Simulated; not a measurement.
# Au6Hf2, PBE: a self-consistent calculation at fixed positions

Program: an electronic-structure code (development build), plane waves with its own PAW datasets. The cell is a known structure type with other elements put in, then strained and with its atoms displaced. It was generated, and needn't be a real material.

## Input

Lengths are in Å, energies in eV and positions fractional. Keys for the starting density, mixing and convergence are left out.

```yaml
crystal:
  lattice:
    - [0.012976, 4.287976, 0.004575]
    - [4.29793, 0.012976, 0.035422]
    - [2.085316, 2.141417, -8.619363]
  atoms:
    - { symbol: Au, position: [0.76867, 0.211248, 0.477955] }
    - { symbol: Au, position: [0.353198, 0.807147, 0.500341] }
    - { symbol: Au, position: [0.520178, 0.008495, 0.966725] }
    - { symbol: Au, position: [0.939627, 0.47479, 0.9974] }
    - { symbol: Au, position: [0.359689, 0.382111, 0.241484] }
    - { symbol: Au, position: [0.611931, 0.602166, 0.717245] }
    - { symbol: Hf, position: [0.114861, 0.015615, 0.725562] }
    - { symbol: Hf, position: [0.924684, 0.929575, 0.223052] }
kpoints:
  mp_grid: { grid: [4, 4, 2], shift: [0.5, 0.0, 0.0] }
magnetization:
  spin_polarized: false
scf:
  occupations: { method: gaussian, width: 0.0333 }
  lower_state_search: "off"
hamiltonian:
  pseudopotentials: { kind: paw }
  xc: pbe
basis:
  ecutwfc: 420
```

## Result

- Free energy: -110338.3571 eV per cell, -13792.2946 eV per atom (its zero depends on the PAW datasets)
- Energy extrapolated to zero smearing: -110338.3553 eV per cell
- Valence electrons: 166
- k-points at the start of the run: 16
- Spin: not polarised

Electrons near each atom are the smooth valence density's integral over a sphere (radii in Å: Au 1.40, Hf 1.40). The spheres may overlap, only waves up to 11 Å⁻¹ are summed, and the values aren't ionic charges.

| Atom | Electrons |
|---|---|
| Au 1 | 18.01 |
| Au 2 | 18.20 |
| Au 3 | 17.82 |
| Au 4 | 17.86 |
| Au 5 | 17.84 |
| Au 6 | 17.97 |
| Hf 7 | 23.92 |
| Hf 8 | 23.75 |

Long-wave Fourier components of the smooth valence density, as its integral over the cell times exp(-iG·r), in electrons:

| h k l | d, Å | Re | Im |
|---|---|---|---|
| 0 0 1 | 8.639 | -2.49 | 1.28 |
| 0 0 2 | 4.319 | -10.3 | -10.3 |
| 0 1 0 | 4.186 | 25.4 | 2.06 |
| 1 0 0 | 4.164 | 5.25 | 4.02 |
| 1 0 1 | 4.160 | 12.6 | -1.88 |
| 0 1 1 | 4.154 | -16.6 | 0.35 |
| 0 1 -1 | 3.471 | 2.22 | -6.10 |
| 1 0 -1 | 3.443 | 4.27 | 11.8 |
| 1 0 2 | 3.436 | -20.9 | 5.06 |
| 0 1 2 | 3.417 | 0.18 | -7.26 |
| 1 1 1 | 3.045 | 9.04 | 12.1 |
| 1 -1 0 | 3.026 | 9.26 | -2.84 |
| 1 1 0 | 2.883 | 20.1 | -10.5 |
| 0 0 3 | 2.880 | 2.83 | 4.32 |

This state isn't known to be the ground state.
